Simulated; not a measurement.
# B2Fe2O6, r2SCAN +U: a self-consistent calculation at fixed positions

Program: an electronic-structure code (development build), plane waves with its own PAW datasets. The cell matches entry 1511131 of the Crystallography Open Database, at 0.974 times its volume per atom.

## Input

Lengths are in Å, energies in eV and positions fractional. Keys for the starting density, mixing and convergence are left out.

```yaml
crystal:
  lattice:
    - [2.29260834, 1.32363688, 4.78840938]
    - [-2.29260834, 1.32363688, 4.78840938]
    - [0.0, -2.64727376, 4.78840938]
  atoms:
    - { symbol: B, position: [0.25, 0.25, 0.25] }
    - { symbol: B, position: [0.75, 0.75, 0.75] }
    - { symbol: Fe, position: [0.0, 0.0, 0.0] }
    - { symbol: Fe, position: [0.5, 0.5, 0.5] }
    - { symbol: O, position: [0.5481, 0.9519, 0.25] }
    - { symbol: O, position: [0.25, 0.5481, 0.9519] }
    - { symbol: O, position: [0.9519, 0.25, 0.5481] }
    - { symbol: O, position: [0.4519, 0.0481, 0.75] }
    - { symbol: O, position: [0.75, 0.4519, 0.0481] }
    - { symbol: O, position: [0.0481, 0.75, 0.4519] }
  symmetry: { detect: false, time_reversal: true }
kpoints:
  mp_grid: { grid: [5, 5, 5], shift: [0.0, 0.0, 0.0] }
magnetization:
  spin_polarized: true
scf:
  occupations: { method: fermi_dirac, width: 0.0117 }
  lower_state_search: "off"
hamiltonian:
  pseudopotentials: { kind: paw }
  xc: r2scan
  hubbard:
    projectors: all-electron-ortho-atomic
    sites: [{ species: Fe, l: d, u_eff: 6.9 }]
basis:
  ecutwfc: 500
```

## Result

- Free energy: -12697.7847 eV per cell, -1269.7785 eV per atom (its zero depends on the PAW datasets)
- Energy extrapolated to zero smearing: -12697.7847 eV per cell
- Valence electrons: 74
- k-points at the start of the run: 63
- Spin: collinear
- Total spin moment of the cell: about 0.0 μB

Electrons near each atom are the smooth valence density's integral over a sphere (radii in Å: B 1.15, Fe 1.40, O 0.95). The spheres may overlap, only waves up to 11 Å⁻¹ are summed, and the values aren't ionic charges. The spin moments are the program's own, from other spheres that don't overlap.

| Atom | Electrons | Spin moment, μB |
|---|---|---|
| B 1 | 5.45 | 0.00 |
| B 2 | 5.45 | 0.00 |
| Fe 3 | 15.61 | -4.17 |
| Fe 4 | 15.61 | 4.17 |
| O 5 | 5.99 | 0.00 |
| O 6 | 5.99 | 0.00 |
| O 7 | 5.99 | 0.00 |
| O 8 | 5.99 | 0.00 |
| O 9 | 5.99 | 0.00 |
| O 10 | 5.99 | 0.00 |

Long-wave Fourier components of the smooth valence density, as its integral over the cell times exp(-iG·r), in electrons:

| h k l | d, Å | Re | Im |
|---|---|---|---|
| 0 1 1 | 3.475 | 16.9 | 0.00 |
| 1 0 1 | 3.475 | 16.9 | 0.00 |
| 1 1 0 | 3.475 | 16.9 | 0.00 |
| 1 2 1 | 2.664 | 25.8 | 0.00 |
| 2 1 1 | 2.664 | 25.8 | 0.00 |
| 1 1 2 | 2.664 | 25.8 | 0.00 |
| 2 2 2 | 2.394 | -5.30 | 0.00 |
| 1 -1 0 | 2.293 | 9.56 | 0.00 |
| 0 1 -1 | 2.293 | 9.56 | 0.00 |
| 1 0 -1 | 2.293 | 9.56 | 0.00 |
| 0 2 1 | 2.068 | 16.0 | 0.00 |
| 2 0 1 | 2.068 | -16.0 | 0.00 |
| 1 2 0 | 2.068 | -16.0 | 0.00 |
| 2 1 0 | 2.068 | 16.0 | 0.00 |

This state isn't known to be the ground state.
